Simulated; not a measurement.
# As2CaZn2, PBE: a self-consistent calculation at fixed positions

Program: an electronic-structure code (development build), plane waves with its own PAW datasets. The cell is strained, with displaced atoms. It was generated, and needn't be a real material.

## Input

Lengths are in Å, energies in eV and positions fractional. Keys for the starting density, mixing and convergence are left out.

```yaml
crystal:
  lattice:
    - [4.021037, -0.081207, 0.006361]
    - [-2.080846, 3.649932, -0.022785]
    - [0.010713, -0.038127, 6.920028]
  atoms:
    - { symbol: As, position: [0.333931, 0.680278, 0.25309] }
    - { symbol: As, position: [0.670279, 0.340576, 0.733878] }
    - { symbol: Ca, position: [0.996687, 0.004056, 0.000283] }
    - { symbol: Zn, position: [0.34111, 0.664583, 0.621342] }
    - { symbol: Zn, position: [0.658295, 0.339672, 0.363451] }
kpoints:
  mp_grid: { grid: [5, 5, 3], shift: [0.5, 0.0, 0.5] }
magnetization:
  spin_polarized: false
scf:
  occupations: { method: methfessel_paxton, width: 0.0101 }
  lower_state_search: "off"
hamiltonian:
  pseudopotentials: { kind: paw }
  xc: pbe
basis:
  ecutwfc: 420
```

## Result

- Free energy: -18170.3738 eV per cell, -3634.0748 eV per atom (its zero depends on the PAW datasets)
- Energy extrapolated to zero smearing: -18170.3738 eV per cell
- Valence electrons: 64
- k-points at the start of the run: 38
- Spin: not polarised

Electrons near each atom are the smooth valence density's integral over a sphere (radii in Å: As 1.40, Ca 1.40, Zn 1.40). The spheres may overlap, only waves up to 11 Å⁻¹ are summed, and the values aren't ionic charges.

| Atom | Electrons |
|---|---|
| As 1 | 14.33 |
| As 2 | 14.31 |
| Ca 3 | 8.49 |
| Zn 4 | 11.36 |
| Zn 5 | 11.36 |

Long-wave Fourier components of the smooth valence density, as its integral over the cell times exp(-iG·r), in electrons:

| h k l | d, Å | Re | Im |
|---|---|---|---|
| 0 0 1 | 6.920 | -8.22 | -0.80 |
| 0 1 0 | 3.607 | -14.1 | 0.69 |
| 1 -1 0 | 3.571 | -13.3 | -0.44 |
| 0 0 2 | 3.460 | -16.5 | -1.92 |
| 1 0 0 | 3.453 | -14.4 | 0.25 |
| 0 1 -1 | 3.213 | 5.15 | 0.72 |
| 0 1 1 | 3.184 | 20.4 | -0.78 |
| 1 -1 1 | 3.184 | 18.1 | 1.60 |
| 1 -1 -1 | 3.163 | 5.16 | -0.45 |
| 1 0 -1 | 3.093 | 20.2 | -0.69 |
| 1 0 1 | 3.086 | 5.22 | 0.47 |
| 0 1 -2 | 2.510 | 2.56 | -0.27 |
| 1 -1 2 | 2.495 | 25.9 | 2.72 |
| 0 1 2 | 2.483 | 24.4 | 1.05 |

This state isn't known to be the ground state.
